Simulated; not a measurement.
# Rh2Si2Dy, PBE: a self-consistent calculation at fixed positions

Program: an electronic-structure code (development build), plane waves with its own PAW datasets. The cell matches entry 1541023 of the Crystallography Open Database, at 1.002 times its volume per atom.

## Input

Lengths are in Å, energies in eV and positions fractional. Keys for the starting density, mixing and convergence are left out.

```yaml
crystal:
  lattice:
    - [0.0, 4.024175, 0.0]
    - [4.024175, 0.0, 0.0]
    - [2.012088, 2.012088, -4.968686]
  atoms:
    - { symbol: Rh, position: [0.75, 0.25, 0.5] }
    - { symbol: Rh, position: [0.25, 0.75, 0.5] }
    - { symbol: Si, position: [0.375, 0.375, 0.25] }
    - { symbol: Si, position: [0.625, 0.625, 0.75] }
    - { symbol: Dy, position: [0.0, 0.0, 0.0] }
kpoints:
  mp_grid: { grid: [5, 5, 4], shift: [0.5, 0.5, 0.5] }
magnetization:
  spin_polarized: false
scf:
  occupations: { method: fermi_dirac }
  lower_state_search: "off"
hamiltonian:
  pseudopotentials: { kind: paw }
  xc: pbe
basis:
  ecutwfc: 420
```

## Result

- Free energy: -24684.5594 eV per cell, -4936.9119 eV per atom (its zero depends on the PAW datasets)
- Energy extrapolated to zero smearing: -24684.1622 eV per cell
- Valence electrons: 62
- k-points at the start of the run: 30
- Spin: not polarised

Electrons near each atom are the smooth valence density's integral over a sphere (radii in Å: Rh 1.40, Si 1.40, Dy 1.40). The spheres may overlap, only waves up to 11 Å⁻¹ are summed, and the values aren't ionic charges.

| Atom | Electrons |
|---|---|
| Rh 1 | 16.65 |
| Rh 2 | 16.65 |
| Si 3 | 3.97 |
| Si 4 | 3.97 |
| Dy 5 | 17.91 |

Long-wave Fourier components of the smooth valence density, as its integral over the cell times exp(-iG·r), in electrons:

| h k l | d, Å | Re | Im |
|---|---|---|---|
| 0 0 1 | 4.969 | -12.0 | 0.00 |
| 0 1 1 | 3.730 | 12.0 | 0.00 |
| 1 0 1 | 3.730 | 12.0 | 0.00 |
| 0 1 0 | 3.730 | 12.0 | 0.00 |
| 1 0 0 | 3.730 | 12.0 | 0.00 |
| 1 1 1 | 2.845 | -6.47 | 0.00 |
| 1 -1 0 | 2.845 | -6.47 | 0.00 |
| 0 1 2 | 2.558 | 12.0 | 0.00 |
| 0 1 -1 | 2.558 | 12.0 | 0.00 |
| 1 0 2 | 2.558 | 12.0 | 0.00 |
| 1 0 -1 | 2.558 | 12.0 | 0.00 |
| 0 0 2 | 2.484 | 27.4 | 0.00 |
| 1 1 0 | 2.469 | 28.4 | 0.00 |
| 1 1 2 | 2.469 | 28.4 | 0.00 |

This state isn't known to be the ground state.
